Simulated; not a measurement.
# Br2Sn2, r2SCAN: a self-consistent calculation at fixed positions

Program: an electronic-structure code (development build), plane waves with its own PAW datasets. The cell is a known structure type with other elements put in, at an estimated volume. It was generated, and needn't be a real material.

## Input

Lengths are in Å, energies in eV and positions fractional. Keys for the starting density, mixing and convergence are left out.

```yaml
crystal:
  lattice:
    - [5.208516, 0.0, 0.0]
    - [0.0, 5.208516, 0.0]
    - [0.0, 0.0, 4.457601]
  atoms:
    - { symbol: Br, position: [0.5, 0.5, 0.0] }
    - { symbol: Sn, position: [0.0, 0.5, 0.5] }
    - { symbol: Sn, position: [0.5, 0.0, 0.5] }
    - { symbol: Br, position: [0.0, 0.0, 0.0] }
kpoints:
  mp_grid: { grid: [4, 4, 4], shift: [0.0, 0.0, 0.5] }
magnetization:
  spin_polarized: false
scf:
  occupations: { method: fermi_dirac }
  lower_state_search: "off"
hamiltonian:
  pseudopotentials: { kind: paw }
  xc: r2scan
basis:
  ecutwfc: 500
```

## Result

- Free energy: -17663.3312 eV per cell, -4415.8328 eV per atom (its zero depends on the PAW datasets)
- Energy extrapolated to zero smearing: -17663.2907 eV per cell
- Valence electrons: 42
- k-points at the start of the run: 12
- Spin: not polarised

Electrons near each atom are the smooth valence density's integral over a sphere (radii in Å: Br 1.40, Sn 1.40). The spheres may overlap, only waves up to 11 Å⁻¹ are summed, and the values aren't ionic charges.

| Atom | Electrons |
|---|---|
| Br 1 | 6.02 |
| Sn 2 | 11.89 |
| Sn 3 | 11.89 |
| Br 4 | 6.02 |

Long-wave Fourier components of the smooth valence density, as its integral over the cell times exp(-iG·r), in electrons:

| h k l | d, Å | Re | Im |
|---|---|---|---|
| 0 0 1 | 4.458 | -11.6 | 0.00 |
| 1 1 0 | 3.683 | -10.8 | 0.00 |
| 1 -1 0 | 3.683 | -10.8 | 0.00 |
| 1 1 1 | 2.839 | 20.6 | 0.00 |
| 1 1 -1 | 2.839 | 20.6 | 0.00 |
| 1 -1 1 | 2.839 | 20.6 | 0.00 |
| 1 -1 -1 | 2.839 | 20.6 | 0.00 |
| 0 2 0 | 2.604 | 18.2 | 0.00 |
| 2 0 0 | 2.604 | 18.2 | 0.00 |
| 0 2 1 | 2.249 | -9.59 | 0.00 |
| 0 2 -1 | 2.249 | -9.59 | 0.00 |
| 2 0 1 | 2.249 | -9.59 | 0.00 |
| 2 0 -1 | 2.249 | -9.59 | 0.00 |
| 0 0 2 | 2.229 | 14.8 | 0.00 |

This state isn't known to be the ground state.
